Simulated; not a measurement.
# Ce2Rh4, PBE: a self-consistent calculation at fixed positions

Program: an electronic-structure code (development build), plane waves with its own PAW datasets. The cell is a known structure type with other elements put in, at an estimated volume. It was generated, and needn't be a real material.

## Input

Lengths are in Å, energies in eV and positions fractional. Keys for the starting density, mixing and convergence are left out.

```yaml
crystal:
  lattice:
    - [0.0, 3.80269, 3.80269]
    - [3.80269, 0.0, 3.80269]
    - [3.80269, 3.80269, 0.0]
  atoms:
    - { symbol: Ce, position: [0.0, 0.0, 0.0] }
    - { symbol: Ce, position: [0.25, 0.25, 0.25] }
    - { symbol: Rh, position: [0.625, 0.625, 0.625] }
    - { symbol: Rh, position: [0.125, 0.625, 0.625] }
    - { symbol: Rh, position: [0.625, 0.625, 0.125] }
    - { symbol: Rh, position: [0.625, 0.125, 0.625] }
kpoints:
  mp_grid: { grid: [4, 4, 4], shift: [0.0, 0.0, 0.0] }
magnetization:
  spin_polarized: false
scf:
  occupations: { method: fermi_dirac }
  lower_state_search: "off"
hamiltonian:
  pseudopotentials: { kind: paw }
  xc: pbe
basis:
  ecutwfc: 420
```

## Result

- Free energy: -38767.1094 eV per cell, -6461.1849 eV per atom (its zero depends on the PAW datasets)
- Energy extrapolated to zero smearing: -38766.9487 eV per cell
- Valence electrons: 92
- k-points at the start of the run: 8
- Spin: not polarised

Electrons near each atom are the smooth valence density's integral over a sphere (radii in Å: Ce 1.40, Rh 1.40). The spheres may overlap, only waves up to 11 Å⁻¹ are summed, and the values aren't ionic charges.

| Atom | Electrons |
|---|---|
| Ce 1 | 9.44 |
| Ce 2 | 9.44 |
| Rh 3 | 16.35 |
| Rh 4 | 16.35 |
| Rh 5 | 16.35 |
| Rh 6 | 16.35 |

Long-wave Fourier components of the smooth valence density, as its integral over the cell times exp(-iG·r), in electrons:

| h k l | d, Å | Re | Im |
|---|---|---|---|
| 0 0 1 | 4.391 | -11.8 | 11.8 |
| 0 1 0 | 4.391 | -11.8 | 11.8 |
| 1 0 0 | 4.391 | -11.8 | 11.8 |
| 1 1 1 | 4.391 | -11.8 | -11.8 |
| 1 1 2 | 2.689 | 7.26 | 0.00 |
| 1 -1 0 | 2.689 | 7.26 | 0.00 |
| 0 1 -1 | 2.689 | 7.26 | 0.00 |
| 1 0 -1 | 2.689 | 7.26 | 0.00 |
| 1 2 1 | 2.689 | 7.26 | 0.00 |
| 2 1 1 | 2.689 | 7.26 | 0.00 |
| 0 1 2 | 2.293 | 13.9 | 13.9 |
| 0 2 1 | 2.293 | 13.9 | 13.9 |
| 1 0 2 | 2.293 | 13.9 | 13.9 |
| 1 2 2 | 2.293 | 13.9 | -13.9 |

This state isn't known to be the ground state.
